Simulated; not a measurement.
# TmSi2Co2, PBE: a self-consistent calculation at fixed positions

Program: an electronic-structure code (development build), plane waves with its own PAW datasets. The cell is a known structure type with other elements put in, then strained and with its atoms displaced. It was generated, and needn't be a real material.

## Input

Lengths are in Å, energies in eV and positions fractional. Keys for the starting density, mixing and convergence are left out.

```yaml
crystal:
  lattice:
    - [0.042961, 4.008347, 0.071432]
    - [4.025992, 0.042961, 0.01033]
    - [2.022671, 1.944016, -4.514288]
  atoms:
    - { symbol: Tm, position: [0.989294, 0.000267, 0.975845] }
    - { symbol: Si, position: [0.367797, 0.416953, 0.2386] }
    - { symbol: Si, position: [0.614329, 0.586742, 0.753716] }
    - { symbol: Co, position: [0.773396, 0.245068, 0.507244] }
    - { symbol: Co, position: [0.270225, 0.77744, 0.474086] }
kpoints:
  mp_grid: { grid: [5, 5, 4], shift: [0.5, 0.0, 0.5] }
magnetization:
  spin_polarized: false
scf:
  occupations: { method: fermi_dirac }
  lower_state_search: "off"
hamiltonian:
  pseudopotentials: { kind: paw }
  xc: pbe
basis:
  ecutwfc: 420
```

## Result

- Free energy: -24438.1914 eV per cell, -4887.6383 eV per atom (its zero depends on the PAW datasets)
- Energy extrapolated to zero smearing: -24437.9665 eV per cell
- Valence electrons: 65
- k-points at the start of the run: 50
- Spin: not polarised

Electrons near each atom are the smooth valence density's integral over a sphere (radii in Å: Tm 1.40, Si 1.40, Co 1.39). The spheres may overlap, only waves up to 11 Å⁻¹ are summed, and the values aren't ionic charges.

| Atom | Electrons |
|---|---|
| Tm 1 | 20.97 |
| Si 2 | 3.93 |
| Si 3 | 3.92 |
| Co 4 | 17.04 |
| Co 5 | 16.99 |

Long-wave Fourier components of the smooth valence density, as its integral over the cell times exp(-iG·r), in electrons:

| h k l | d, Å | Re | Im |
|---|---|---|---|
| 0 0 1 | 4.553 | -10.3 | 1.16 |
| 1 0 0 | 3.716 | 15.3 | 1.01 |
| 0 1 0 | 3.688 | 17.3 | -0.19 |
| 0 1 1 | 3.675 | 15.5 | 2.60 |
| 1 0 1 | 3.619 | 11.3 | 3.83 |
| 1 1 1 | 2.870 | -7.56 | 7.16 |
| 1 -1 0 | 2.810 | -7.37 | 2.80 |
| 1 0 -1 | 2.462 | 16.5 | -1.54 |
| 1 1 0 | 2.460 | 35.9 | -3.71 |
| 0 1 -1 | 2.429 | 9.43 | -1.51 |
| 0 1 2 | 2.418 | 11.4 | 3.98 |
| 1 -1 -1 | 2.415 | 35.3 | -3.90 |
| 1 1 2 | 2.397 | 34.2 | 2.86 |
| 1 0 2 | 2.379 | 17.8 | 4.85 |

This state isn't known to be the ground state.
